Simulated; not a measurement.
# Sr2Mn2P2F2, PBE: a self-consistent calculation at fixed positions

Program: an electronic-structure code (development build), plane waves with its own PAW datasets. The cell is a known structure type with other elements put in, at an estimated volume. It was generated, and needn't be a real material.

## Input

Lengths are in Å, energies in eV and positions fractional. Keys for the starting density, mixing and convergence are left out.

```yaml
crystal:
  lattice:
    - [4.067054, 0.0, 0.0]
    - [0.0, 4.067054, 0.0]
    - [0.0, 0.0, 9.248812]
  atoms:
    - { symbol: Sr, position: [0.25, 0.25, 0.33343] }
    - { symbol: Sr, position: [0.75, 0.75, 0.66657] }
    - { symbol: Mn, position: [0.25, 0.75, 0.0] }
    - { symbol: Mn, position: [0.75, 0.25, 0.0] }
    - { symbol: P, position: [0.75, 0.75, 0.1444] }
    - { symbol: P, position: [0.25, 0.25, 0.8556] }
    - { symbol: F, position: [0.25, 0.75, 0.5] }
    - { symbol: F, position: [0.75, 0.25, 0.5] }
kpoints:
  mp_grid: { grid: [5, 5, 2], shift: [0.0, 0.0, 0.0] }
magnetization:
  spin_polarized: false
scf:
  occupations: { method: fermi_dirac }
  lower_state_search: "off"
hamiltonian:
  pseudopotentials: { kind: paw }
  xc: pbe
basis:
  ecutwfc: 420
```

## Result

- Free energy: -18022.9616 eV per cell, -2252.8702 eV per atom (its zero depends on the PAW datasets)
- Energy extrapolated to zero smearing: -18022.8212 eV per cell
- Valence electrons: 74
- k-points at the start of the run: 12
- Spin: not polarised

Electrons near each atom are the smooth valence density's integral over a sphere (radii in Å: Sr 1.40, Mn 1.40, P 1.39, F 0.96). The spheres may overlap, only waves up to 11 Å⁻¹ are summed, and the values aren't ionic charges.

| Atom | Electrons |
|---|---|
| Sr 1 | 7.99 |
| Sr 2 | 7.99 |
| Mn 3 | 14.51 |
| Mn 4 | 14.51 |
| P 5 | 4.61 |
| P 6 | 4.61 |
| F 7 | 6.71 |
| F 8 | 6.71 |

Long-wave Fourier components of the smooth valence density, as its integral over the cell times exp(-iG·r), in electrons:

| h k l | d, Å | Re | Im |
|---|---|---|---|
| 0 0 1 | 9.249 | 11.6 | 0.00 |
| 0 0 2 | 4.624 | 29.8 | 0.00 |
| 0 1 1 | 3.723 | -5.84 | 0.00 |
| 0 1 -1 | 3.723 | 5.84 | 0.00 |
| 1 0 1 | 3.723 | -5.84 | 0.00 |
| 1 0 -1 | 3.723 | 5.84 | 0.00 |
| 0 0 3 | 3.083 | 15.8 | 0.00 |
| 0 1 2 | 3.054 | 11.7 | 0.00 |
| 0 1 -2 | 3.054 | -11.7 | 0.00 |
| 1 0 2 | 3.054 | 11.7 | 0.00 |
| 1 0 -2 | 3.054 | -11.7 | 0.00 |
| 1 1 0 | 2.876 | 18.9 | 0.00 |
| 1 -1 0 | 2.876 | -18.9 | 0.00 |
| 1 1 1 | 2.746 | 11.5 | 0.00 |

This state isn't known to be the ground state.
